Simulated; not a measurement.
# SnAg2Tm, PBE: a self-consistent calculation at fixed positions

Program: an electronic-structure code (development build), plane waves with its own PAW datasets. The cell is a known structure type with other elements put in, then strained and with its atoms displaced. It was generated, and needn't be a real material.

## Input

Lengths are in Å, energies in eV and positions fractional. Keys for the starting density, mixing and convergence are left out.

```yaml
crystal:
  lattice:
    - [-0.106275, 3.314907, 3.337019]
    - [3.393105, -0.122194, 3.352938]
    - [3.292933, 3.230655, -0.022023]
  atoms:
    - { symbol: Sn, position: [0.969151, 0.984835, 0.02126] }
    - { symbol: Ag, position: [0.199662, 0.251457, 0.254603] }
    - { symbol: Ag, position: [0.768055, 0.745654, 0.732013] }
    - { symbol: Tm, position: [0.501643, 0.50654, 0.491849] }
kpoints:
  mp_grid: { grid: [5, 5, 5], shift: [0.0, 0.5, 0.5] }
magnetization:
  spin_polarized: false
scf:
  occupations: { method: fermi_dirac }
  lower_state_search: "off"
hamiltonian:
  pseudopotentials: { kind: paw }
  xc: pbe
basis:
  ecutwfc: 420
```

## Result

- Free energy: -34117.5455 eV per cell, -8529.3864 eV per atom (its zero depends on the PAW datasets)
- Energy extrapolated to zero smearing: -34117.3550 eV per cell
- Valence electrons: 75
- k-points at the start of the run: 63
- Spin: not polarised

Electrons near each atom are the smooth valence density's integral over a sphere (radii in Å: Sn 1.40, Ag 1.40, Tm 1.40). The spheres may overlap, only waves up to 11 Å⁻¹ are summed, and the values aren't ionic charges.

| Atom | Electrons |
|---|---|
| Sn 1 | 12.40 |
| Ag 2 | 18.24 |
| Ag 3 | 18.26 |
| Tm 4 | 21.07 |

Long-wave Fourier components of the smooth valence density, as its integral over the cell times exp(-iG·r), in electrons:

| h k l | d, Å | Re | Im |
|---|---|---|---|
| 0 1 0 | 3.972 | -8.66 | 1.70 |
| 1 0 0 | 3.947 | -1.97 | 2.76 |
| 0 0 1 | 3.818 | -10.2 | -2.31 |
| 1 1 1 | 3.784 | -11.7 | 0.97 |
| 0 1 1 | 3.391 | -1.36 | -1.57 |
| 1 1 0 | 3.356 | -1.21 | -1.27 |
| 1 0 1 | 3.329 | -0.97 | -2.63 |
| 1 -1 0 | 2.452 | 41.0 | 2.98 |
| 1 0 -1 | 2.388 | 39.4 | 2.41 |
| 1 2 1 | 2.383 | 40.0 | 4.34 |
| 0 1 -1 | 2.377 | 40.2 | -0.47 |
| 2 1 1 | 2.350 | 37.8 | 6.83 |
| 1 1 2 | 2.306 | 38.8 | 4.65 |
| 0 2 1 | 2.076 | -4.74 | 0.80 |

This state isn't known to be the ground state.
